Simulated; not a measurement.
# CdC2Cl2, a composed functional: a self-consistent calculation at fixed positions

Program: an electronic-structure code (development build), plane waves with its own PAW datasets. The cell is a known structure type with other elements put in, at an estimated volume. It was generated, and needn't be a real material.

## Input

Lengths are in Å, energies in eV and positions fractional. Keys for the starting density, mixing and convergence are left out.

```yaml
crystal:
  lattice:
    - [4.055452, 4.110375, 0.0]
    - [4.055452, -4.110375, 0.0]
    - [0.0, 0.0, -3.926801]
  atoms:
    - { symbol: Cd, position: [0.0, 0.0, 0.0] }
    - { symbol: C, position: [0.25, 0.75, 0.0] }
    - { symbol: C, position: [0.75, 0.25, 0.0] }
    - { symbol: Cl, position: [0.226, 0.226, 0.5] }
    - { symbol: Cl, position: [0.774, 0.774, 0.5] }
kpoints:
  mp_grid: { grid: [3, 3, 5], shift: [0.0, 0.0, 0.0] }
magnetization:
  spin_polarized: false
scf:
  occupations: { method: cold, width: 0.0936 }
  lower_state_search: "off"
hamiltonian:
  pseudopotentials: { kind: paw }
  xc: { exchange: r2scan, correlation: pbesol }
basis:
  ecutwfc: 500
```

## Result

- Free energy: -10941.5445 eV per cell, -2188.3089 eV per atom (its zero depends on the PAW datasets)
- Energy extrapolated to zero smearing: -10941.5444 eV per cell
- Valence electrons: 42
- k-points at the start of the run: 12
- Spin: not polarised

Electrons near each atom are the smooth valence density's integral over a sphere (radii in Å: Cd 1.40, C 1.06, Cl 1.28). The spheres may overlap, only waves up to 11 Å⁻¹ are summed, and the values aren't ionic charges.

| Atom | Electrons |
|---|---|
| Cd 1 | 19.04 |
| C 2 | 3.02 |
| C 3 | 3.02 |
| Cl 4 | 6.12 |
| Cl 5 | 6.12 |

Long-wave Fourier components of the smooth valence density, as its integral over the cell times exp(-iG·r), in electrons:

| h k l | d, Å | Re | Im |
|---|---|---|---|
| 0 1 0 | 5.774 | 19.2 | 0.00 |
| 1 0 0 | 5.774 | 19.2 | 0.00 |
| 1 -1 0 | 4.110 | 20.2 | 0.00 |
| 1 1 0 | 4.056 | 12.2 | 0.00 |
| 0 0 1 | 3.927 | 11.5 | 0.00 |
| 0 1 1 | 3.247 | 12.8 | 0.00 |
| 0 1 -1 | 3.247 | 12.8 | 0.00 |
| 1 0 1 | 3.247 | 12.8 | 0.00 |
| 1 0 -1 | 3.247 | 12.8 | 0.00 |
| 0 2 0 | 2.887 | 3.00 | 0.00 |
| 2 0 0 | 2.887 | 3.00 | 0.00 |
| 1 -1 1 | 2.839 | 2.75 | 0.00 |
| 1 -1 -1 | 2.839 | 2.75 | 0.00 |
| 1 1 1 | 2.821 | 23.1 | 0.00 |

This state isn't known to be the ground state.
